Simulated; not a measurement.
# RuNbSn, LDA with spin-orbit coupling: a self-consistent calculation at fixed positions

Program: an electronic-structure code (development build), plane waves with its own PAW datasets. The cell is a known structure type with other elements put in, then strained and with its atoms displaced. It was generated, and needn't be a real material.

## Input

Lengths are in Å, energies in eV and positions fractional. Keys for the starting density, mixing and convergence are left out.

```yaml
crystal:
  lattice:
    - [0.08297, 3.019622, 3.014227]
    - [3.110908, 0.042066, 3.055131]
    - [3.134185, 3.083804, 0.018789]
  atoms:
    - { symbol: Ru, position: [0.515913, 0.47616, 0.488655] }
    - { symbol: Nb, position: [0.257951, 0.243641, 0.26364] }
    - { symbol: Sn, position: [0.036339, 0.979837, 0.00813] }
kpoints:
  mp_grid: { grid: [5, 5, 5], shift: [0.0, 0.5, 0.0] }
magnetization:
  noncollinear: true
  spin_orbit: true
scf:
  occupations: { method: fermi_dirac }
hamiltonian:
  pseudopotentials: { kind: paw_fr }
  xc: lda
basis:
  ecutwfc: 420
```

## Result

- Free energy: -16083.5856 eV per cell, -5361.1952 eV per atom (its zero depends on the PAW datasets)
- Energy extrapolated to zero smearing: -16083.5454 eV per cell
- Valence electrons: 43
- k-points at the start of the run: 63
- Spin: spinor wavefunctions, with every site's spin moment under 0.01 μB

Electrons near each atom are the smooth valence density's integral over a sphere (radii in Å: Ru 1.40, Nb 1.40, Sn 1.40). The spheres may overlap, only waves up to 11 Å⁻¹ are summed, and the values aren't ionic charges.

| Atom | Electrons |
|---|---|
| Ru 1 | 15.25 |
| Nb 2 | 11.79 |
| Sn 3 | 12.68 |

Long-wave Fourier components of the smooth valence density, as its integral over the cell times exp(-iG·r), in electrons:

| h k l | d, Å | Re | Im |
|---|---|---|---|
| 1 1 1 | 3.571 | -1.01 | 5.23 |
| 0 0 1 | 3.542 | -2.42 | -9.23 |
| 0 1 0 | 3.507 | -1.38 | -8.38 |
| 1 0 0 | 3.444 | -2.27 | -8.75 |
| 0 1 1 | 3.079 | 10.9 | 3.15 |
| 1 0 1 | 3.029 | 10.8 | -1.60 |
| 1 1 0 | 3.025 | 11.0 | -0.27 |
| 1 1 2 | 2.198 | 16.7 | -0.70 |
| 1 2 1 | 2.179 | 16.5 | 1.38 |
| 0 1 -1 | 2.149 | 16.3 | 2.05 |
| 1 0 -1 | 2.137 | 16.1 | -1.95 |
| 2 1 1 | 2.132 | 15.8 | -2.57 |
| 1 -1 0 | 2.123 | 15.6 | -3.90 |
| 1 2 2 | 1.878 | -0.57 | -5.26 |

This state isn't known to be the ground state.
